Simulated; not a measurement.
# BiCl4N, PBE: a self-consistent calculation at fixed positions

Program: an electronic-structure code (development build), plane waves with its own PAW datasets. The cell is disordered. It was generated, and needn't be a real material.

## Input

Lengths are in Å, energies in eV and positions fractional. Keys for the starting density, mixing and convergence are left out.

```yaml
crystal:
  lattice:
    - [8.315334, 1.464121, 0.624517]
    - [-1.218023, 6.479546, 0.204035]
    - [0.009989, -0.464635, 6.366316]
  atoms:
    - { symbol: Bi, position: [0.812035, 0.236996, 0.706777] }
    - { symbol: Cl, position: [0.74802, 0.812221, 0.193513] }
    - { symbol: Cl, position: [0.484991, 0.334668, 0.241107] }
    - { symbol: Cl, position: [0.185014, 0.900104, 0.316957] }
    - { symbol: "N", position: [0.067533, 0.39456, 0.190069] }
    - { symbol: Cl, position: [0.320559, 0.621015, 0.790335] }
kpoints:
  mp_grid: { grid: [2, 3, 3], shift: [0.0, 0.5, 0.5] }
magnetization:
  spin_polarized: false
scf:
  occupations: { method: fermi_dirac }
  lower_state_search: "off"
hamiltonian:
  pseudopotentials: { kind: paw }
  xc: pbe
basis:
  ecutwfc: 420
```

## Result

- Free energy: -17085.6893 eV per cell, -2847.6149 eV per atom (its zero depends on the PAW datasets)
- Energy extrapolated to zero smearing: -17085.3244 eV per cell
- Valence electrons: 48
- k-points at the start of the run: 10
- Spin: not polarised

Electrons near each atom are the smooth valence density's integral over a sphere (radii in Å: Bi 1.40, Cl 1.28, N 1.02). The spheres may overlap, only waves up to 11 Å⁻¹ are summed, and the values aren't ionic charges.

| Atom | Electrons |
|---|---|
| Bi 1 | 12.36 |
| Cl 2 | 5.92 |
| Cl 3 | 5.89 |
| Cl 4 | 5.86 |
| N 5 | 3.96 |
| Cl 6 | 5.88 |

Long-wave Fourier components of the smooth valence density, as its integral over the cell times exp(-iG·r), in electrons:

| h k l | d, Å | Re | Im |
|---|---|---|---|
| 1 0 0 | 8.450 | 2.53 | 4.27 |
| 0 1 0 | 6.590 | -2.79 | -6.86 |
| 0 0 1 | 6.366 | -0.09 | -3.90 |
| 1 0 1 | 5.243 | -8.23 | 1.13 |
| 1 -1 0 | 5.214 | -6.60 | 6.47 |
| 1 1 0 | 5.180 | 13.7 | 1.85 |
| 1 0 -1 | 4.939 | 5.00 | -2.42 |
| 0 1 -1 | 4.674 | -10.9 | 6.02 |
| 0 1 1 | 4.489 | 3.73 | 0.11 |
| 2 0 0 | 4.225 | -11.2 | 5.26 |
| 1 -1 1 | 4.180 | -8.67 | -11.0 |
| 1 1 1 | 4.030 | -1.73 | 17.9 |
| 1 1 -1 | 4.005 | -9.98 | -12.4 |
| 1 -1 -1 | 3.901 | 14.9 | 17.2 |

This state isn't known to be the ground state.
